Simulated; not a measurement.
# Ni2Si2Ca, LDA: a self-consistent calculation at fixed positions

Program: an electronic-structure code (development build), plane waves with its own PAW datasets. The cell matches entry 1521052 of the Crystallography Open Database, at 0.999 times its volume per atom.

## Input

Lengths are in Å, energies in eV and positions fractional. Keys for the starting density, mixing and convergence are left out.

```yaml
crystal:
  lattice:
    - [0.0, 3.985851, 0.0]
    - [3.985851, 0.0, 0.0]
    - [1.992926, 1.992926, -4.834607]
  atoms:
    - { symbol: Ni, position: [0.25, 0.75, 0.5] }
    - { symbol: Ni, position: [0.75, 0.25, 0.5] }
    - { symbol: Si, position: [0.3711, 0.3711, 0.2578] }
    - { symbol: Si, position: [0.6289, 0.6289, 0.7422] }
    - { symbol: Ca, position: [0.0, 0.0, 0.0] }
kpoints:
  mp_grid: { grid: [5, 5, 4], shift: [0.5, 0.5, 0.0] }
magnetization:
  spin_polarized: false
scf:
  occupations: { method: fermi_dirac }
  lower_state_search: "off"
hamiltonian:
  pseudopotentials: { kind: paw }
  xc: lda
basis:
  ecutwfc: 420
```

## Result

- Free energy: -14540.2367 eV per cell, -2908.0473 eV per atom (its zero depends on the PAW datasets)
- Energy extrapolated to zero smearing: -14540.1754 eV per cell
- Valence electrons: 54
- k-points at the start of the run: 33
- Spin: not polarised

Electrons near each atom are the smooth valence density's integral over a sphere (radii in Å: Ni 1.38, Si 1.40, Ca 1.40). The spheres may overlap, only waves up to 11 Å⁻¹ are summed, and the values aren't ionic charges.

| Atom | Electrons |
|---|---|
| Ni 1 | 17.92 |
| Ni 2 | 17.92 |
| Si 3 | 3.64 |
| Si 4 | 3.64 |
| Ca 5 | 8.59 |

Long-wave Fourier components of the smooth valence density, as its integral over the cell times exp(-iG·r), in electrons:

| h k l | d, Å | Re | Im |
|---|---|---|---|
| 0 0 1 | 4.835 | -24.7 | 0.00 |
| 0 1 0 | 3.685 | 4.20 | 0.00 |
| 1 0 0 | 3.685 | 4.20 | 0.00 |
| 0 1 1 | 3.685 | 4.20 | 0.00 |
| 1 0 1 | 3.685 | 4.20 | 0.00 |
| 1 1 1 | 2.818 | -19.3 | 0.00 |
| 1 -1 0 | 2.818 | -19.3 | 0.00 |
| 0 1 -1 | 2.506 | 5.56 | 0.00 |
| 1 0 -1 | 2.506 | 5.56 | 0.00 |
| 0 1 2 | 2.506 | 5.56 | 0.00 |
| 1 0 2 | 2.506 | 5.56 | 0.00 |
| 1 1 0 | 2.435 | 28.7 | 0.00 |
| 1 1 2 | 2.435 | 28.7 | 0.00 |
| 1 -1 1 | 2.435 | 28.7 | 0.00 |

This state isn't known to be the ground state.
